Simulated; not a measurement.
# CeNi3, r2SCAN: a self-consistent calculation at fixed positions

Program: an electronic-structure code (development build), plane waves with its own PAW datasets. The cell is a known structure type with other elements put in, at an estimated volume. It was generated, and needn't be a real material.

## Input

Lengths are in Å, energies in eV and positions fractional. Keys for the starting density, mixing and convergence are left out.

```yaml
crystal:
  lattice:
    - [3.850599, 0.0, 0.0]
    - [0.0, 3.850599, 0.0]
    - [0.0, 0.0, 3.850599]
  atoms:
    - { symbol: Ce, position: [0.0, 0.0, 0.0] }
    - { symbol: Ni, position: [0.0, 0.5, 0.5] }
    - { symbol: Ni, position: [0.5, 0.0, 0.5] }
    - { symbol: Ni, position: [0.5, 0.5, 0.0] }
kpoints:
  mp_grid: { grid: [5, 5, 5], shift: [0.0, 0.0, 0.0] }
magnetization:
  spin_polarized: false
scf:
  occupations: { method: fermi_dirac }
  lower_state_search: standard
hamiltonian:
  pseudopotentials: { kind: paw }
  xc: r2scan
basis:
  ecutwfc: 500
```

## Result

- Free energy: -24126.3906 eV per cell, -6031.5977 eV per atom (its zero depends on the PAW datasets)
- Energy extrapolated to zero smearing: -24126.3536 eV per cell
- Valence electrons: 66
- k-points at the start of the run: 10
- Spin: not polarised

Electrons near each atom are the smooth valence density's integral over a sphere (radii in Å: Ce 1.40, Ni 1.38). The spheres may overlap, only waves up to 11 Å⁻¹ are summed, and the values aren't ionic charges.

| Atom | Electrons |
|---|---|
| Ce 1 | 9.74 |
| Ni 2 | 17.79 |
| Ni 3 | 17.79 |
| Ni 4 | 17.79 |

Long-wave Fourier components of the smooth valence density, as the integral over the cell of the density times exp(-iG·r), in electrons:

| h k l | d, Å | Re | Im |
|---|---|---|---|
| 0 0 1 | 3.851 | -8.59 | 0.00 |
| 0 1 0 | 3.851 | -8.59 | 0.00 |
| 1 0 0 | 3.851 | -8.59 | 0.00 |
| 0 1 1 | 2.723 | -9.21 | 0.00 |
| 0 1 -1 | 2.723 | -9.21 | 0.00 |
| 1 0 1 | 2.723 | -9.21 | 0.00 |
| 1 0 -1 | 2.723 | -9.21 | 0.00 |
| 1 1 0 | 2.723 | -9.21 | 0.00 |
| 1 -1 0 | 2.723 | -9.21 | 0.00 |
| 1 1 1 | 2.223 | 36.3 | 0.00 |
| 1 1 -1 | 2.223 | 36.3 | 0.00 |
| 1 -1 1 | 2.223 | 36.3 | 0.00 |
| 1 -1 -1 | 2.223 | 36.3 | 0.00 |
| 0 0 2 | 1.925 | 31.6 | 0.00 |

This state isn't known to be the ground state. Spin polarisation was switched off, and a magnetic state may lie much lower.
